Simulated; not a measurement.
# S8K6Bi2, r2SCAN: a self-consistent calculation at fixed positions

Program: an electronic-structure code (development build), plane waves with its own PAW datasets. The cell is a known structure type with other elements put in, at an estimated volume. It was generated, and needn't be a real material.

## Input

Lengths are in Å, energies in eV and positions fractional. Keys for the starting density, mixing and convergence are left out.

```yaml
crystal:
  lattice:
    - [7.052834, 0.0, 0.0]
    - [-1.921836, 6.946391, 0.0]
    - [-0.942348, -2.023323, 8.056809]
  atoms:
    - { symbol: S, position: [0.0162, 0.1015, 0.2333] }
    - { symbol: S, position: [0.9838, 0.8985, 0.7667] }
    - { symbol: K, position: [0.1629, 0.768, 0.1675] }
    - { symbol: K, position: [0.8371, 0.232, 0.8325] }
    - { symbol: S, position: [0.1826, 0.5563, 0.4253] }
    - { symbol: S, position: [0.8174, 0.4437, 0.5747] }
    - { symbol: S, position: [0.7628, 0.4766, 0.147] }
    - { symbol: S, position: [0.2372, 0.5234, 0.853] }
    - { symbol: Bi, position: [0.83999, 0.29928, 0.31531] }
    - { symbol: Bi, position: [0.16001, 0.70072, 0.68469] }
    - { symbol: K, position: [0.3489, 0.2271, 0.5393] }
    - { symbol: K, position: [0.6511, 0.7729, 0.4607] }
    - { symbol: S, position: [0.5508, 0.0606, 0.2698] }
    - { symbol: S, position: [0.4492, 0.9394, 0.7302] }
    - { symbol: K, position: [0.3304, 0.226, 0.0241] }
    - { symbol: K, position: [0.6696, 0.774, 0.9759] }
kpoints:
  mp_grid: { grid: [3, 3, 3], shift: [0.0, 0.5, 0.0] }
magnetization:
  spin_polarized: false
scf:
  occupations: { method: fermi_dirac }
  lower_state_search: "off"
hamiltonian:
  pseudopotentials: { kind: paw }
  xc: r2scan
basis:
  ecutwfc: 500
```

## Result

- Free energy: -41330.2294 eV per cell, -2583.1393 eV per atom (its zero depends on the PAW datasets)
- Energy extrapolated to zero smearing: -41330.2294 eV per cell
- Valence electrons: 132
- k-points at the start of the run: 14
- Spin: not polarised

Electrons near each atom are the smooth valence density's integral over a sphere (radii in Å: S 1.32, K 1.40, Bi 1.40). The spheres may overlap, only waves up to 11 Å⁻¹ are summed, and the values aren't ionic charges.

| Atom | Electrons |
|---|---|
| S 1 | 5.61 |
| S 2 | 5.61 |
| K 3 | 7.93 |
| K 4 | 7.93 |
| S 5 | 5.65 |
| S 6 | 5.65 |
| S 7 | 5.61 |
| S 8 | 5.61 |
| Bi 9 | 13.62 |
| Bi 10 | 13.62 |
| K 11 | 7.88 |
| K 12 | 7.88 |
| S 13 | 5.63 |
| S 14 | 5.63 |
| K 15 | 7.89 |
| K 16 | 7.89 |

Long-wave Fourier components of the smooth valence density, as its integral over the cell times exp(-iG·r), in electrons:

| h k l | d, Å | Re | Im |
|---|---|---|---|
| 0 0 1 | 8.057 | -5.72 | 0.00 |
| 0 1 0 | 6.737 | -3.32 | 0.00 |
| 1 0 0 | 6.690 | 10.6 | 0.00 |
| 0 1 -1 | 5.927 | 22.4 | 0.00 |
| 1 -1 0 | 5.664 | -23.1 | 0.00 |
| 1 0 -1 | 5.663 | -15.6 | 0.00 |
| 1 -1 1 | 4.759 | 9.33 | 0.00 |
| 1 0 1 | 4.751 | 12.6 | 0.00 |
| 0 1 1 | 4.642 | -8.95 | 0.00 |
| 1 -1 -1 | 4.518 | 11.5 | 0.00 |
| 1 1 -1 | 4.172 | 15.4 | 0.00 |
| 1 1 0 | 4.167 | 0.83 | 0.00 |
| 0 0 2 | 4.028 | -9.96 | 0.00 |
| 0 1 -2 | 3.901 | -19.8 | 0.00 |

This state isn't known to be the ground state.
